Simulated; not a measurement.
# H4Hf2Se6, PBE: a self-consistent calculation at fixed positions

Program: an electronic-structure code (development build), plane waves with its own PAW datasets. The cell is a known structure type with other elements put in, then strained and with its atoms displaced. It was generated, and needn't be a real material.

## Input

Lengths are in Å, energies in eV and positions fractional. Keys for the starting density, mixing and convergence are left out.

```yaml
crystal:
  lattice:
    - [6.980281, -0.022365, -0.045502]
    - [-0.010645, 3.324234, -0.002139]
    - [-1.235409, -0.002035, 9.034279]
  atoms:
    - { symbol: H, position: [0.064952, 0.270821, 0.662477] }
    - { symbol: H, position: [0.932332, 0.721044, 0.340052] }
    - { symbol: H, position: [0.746397, 0.239116, 0.008534] }
    - { symbol: H, position: [0.253667, 0.738756, 0.997892] }
    - { symbol: Hf, position: [0.419641, 0.290022, 0.339585] }
    - { symbol: Hf, position: [0.589538, 0.75325, 0.666298] }
    - { symbol: Se, position: [0.146477, 0.261177, 0.193202] }
    - { symbol: Se, position: [0.875561, 0.726794, 0.799994] }
    - { symbol: Se, position: [0.454039, 0.232456, 0.793438] }
    - { symbol: Se, position: [0.56118, 0.772465, 0.209729] }
    - { symbol: Se, position: [0.691177, 0.238849, 0.517283] }
    - { symbol: Se, position: [0.30369, 0.748436, 0.481092] }
kpoints:
  mp_grid: { grid: [3, 5, 2], shift: [0.5, 0.5, 0.0] }
magnetization:
  spin_polarized: false
scf:
  occupations: { method: fermi_dirac }
  lower_state_search: "off"
hamiltonian:
  pseudopotentials: { kind: paw }
  xc: pbe
basis:
  ecutwfc: 420
```

## Result

- Free energy: -64307.8643 eV per cell, -5358.9887 eV per atom (its zero depends on the PAW datasets)
- Energy extrapolated to zero smearing: -64307.7675 eV per cell
- Valence electrons: 152
- k-points at the start of the run: 16
- Spin: not polarised

Electrons near each atom are the smooth valence density's integral over a sphere (radii in Å: H 0.66, Hf 1.40, Se 1.40). The spheres may overlap, only waves up to 11 Å⁻¹ are summed, and the values aren't ionic charges.

| Atom | Electrons |
|---|---|
| H 1 | 0.43 |
| H 2 | 0.44 |
| H 3 | 0.42 |
| H 4 | 0.42 |
| Hf 5 | 25.44 |
| Hf 6 | 25.35 |
| Se 7 | 15.15 |
| Se 8 | 15.12 |
| Se 9 | 15.37 |
| Se 10 | 15.29 |
| Se 11 | 15.70 |
| Se 12 | 15.64 |

Long-wave Fourier components of the smooth valence density, as its integral over the cell times exp(-iG·r), in electrons:

| h k l | d, Å | Re | Im |
|---|---|---|---|
| 0 0 1 | 9.026 | -36.9 | 0.42 |
| 1 0 0 | 6.910 | -57.8 | 1.02 |
| 1 0 -1 | 5.906 | 62.1 | -2.08 |
| 1 0 1 | 5.145 | -4.72 | 0.64 |
| 0 0 2 | 4.513 | -36.8 | 0.54 |
| 1 0 -2 | 4.051 | -1.00 | -0.42 |
| 1 0 2 | 3.554 | 28.8 | -3.20 |
| 2 0 0 | 3.455 | 15.3 | -2.92 |
| 2 0 -1 | 3.391 | 14.8 | -3.08 |
| 0 1 0 | 3.324 | -3.36 | 0.45 |
| 0 1 -1 | 3.121 | 27.8 | -3.56 |
| 0 1 1 | 3.118 | -24.6 | 2.63 |
| 2 0 1 | 3.084 | 5.12 | 2.80 |
| 0 0 3 | 3.009 | -16.9 | -3.09 |

This state isn't known to be the ground state.
